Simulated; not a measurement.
# FeSnAg2S4, r2SCAN: a self-consistent calculation at fixed positions

Program: an electronic-structure code (development build), plane waves with its own PAW datasets. The cell is strained, with displaced atoms. It was generated, and needn't be a real material.

## Input

Lengths are in Å, energies in eV and positions fractional. Keys for the starting density, mixing and convergence are left out.

```yaml
crystal:
  lattice:
    - [0.100987, 5.795811, 0.083049]
    - [5.898064, 0.100987, 0.145623]
    - [2.860498, 2.869112, -5.420642]
  atoms:
    - { symbol: Fe, position: [0.995311, 0.02529, 0.994189] }
    - { symbol: Sn, position: [0.496893, 0.481307, 0.996523] }
    - { symbol: Ag, position: [0.269598, 0.748102, 0.483496] }
    - { symbol: Ag, position: [0.721966, 0.240515, 0.529326] }
    - { symbol: S, position: [0.35439, 0.43056, 0.760861] }
    - { symbol: S, position: [0.626419, 0.107408, 0.280962] }
    - { symbol: S, position: [0.888408, 0.884688, 0.72325] }
    - { symbol: S, position: [0.124748, 0.631358, 0.238007] }
kpoints:
  mp_grid: { grid: [4, 4, 3], shift: [0.5, 0.0, 0.0] }
magnetization:
  spin_polarized: true
scf:
  occupations: { method: gaussian, width: 0.0112 }
hamiltonian:
  pseudopotentials: { kind: paw }
  xc: r2scan
basis:
  ecutwfc: 500
```

## Result

- Free energy: -29356.8855 eV per cell, -3669.6107 eV per atom (its zero depends on the PAW datasets)
- Energy extrapolated to zero smearing: -29356.8855 eV per cell
- Valence electrons: 92
- k-points at the start of the run: 24
- Spin: collinear
- Total spin moment of the cell: about 4.0 μB

Electrons near each atom are the smooth valence density's integral over a sphere (radii in Å: Fe 1.40, Sn 1.40, Ag 1.40, S 1.32). The spheres may overlap, only waves up to 11 Å⁻¹ are summed, and the values aren't ionic charges. The spin moments are the program's own, from other spheres that don't overlap.

| Atom | Electrons | Spin moment, μB |
|---|---|---|
| Fe 1 | 14.93 | 3.44 |
| Sn 2 | 12.30 | 0.00 |
| Ag 3 | 18.28 | 0.03 |
| Ag 4 | 18.14 | 0.03 |
| S 5 | 5.63 | 0.03 |
| S 6 | 5.39 | 0.05 |
| S 7 | 5.33 | 0.06 |
| S 8 | 5.34 | 0.05 |

Long-wave Fourier components of the smooth valence density, as its integral over the cell times exp(-iG·r), in electrons:

| h k l | d, Å | Re | Im |
|---|---|---|---|
| 0 0 1 | 5.528 | -8.34 | 2.10 |
| 0 1 0 | 5.308 | 3.16 | -1.81 |
| 1 0 0 | 5.189 | -1.35 | -0.56 |
| 0 1 1 | 5.096 | 4.39 | -4.16 |
| 1 0 1 | 5.074 | 3.68 | -0.60 |
| 1 1 1 | 4.200 | -7.34 | 0.56 |
| 1 -1 0 | 4.062 | -7.66 | 3.73 |
| 1 1 0 | 3.437 | 48.9 | 14.2 |
| 1 -1 1 | 3.297 | 46.0 | 12.4 |
| 1 1 2 | 3.260 | 45.7 | -11.2 |
| 1 -1 -1 | 3.251 | 46.9 | -9.90 |
| 0 1 -1 | 3.196 | -2.20 | -2.52 |
| 1 0 -1 | 3.149 | 10.3 | -0.86 |
| 1 0 2 | 3.071 | 6.19 | -0.91 |

This state isn't known to be the ground state.
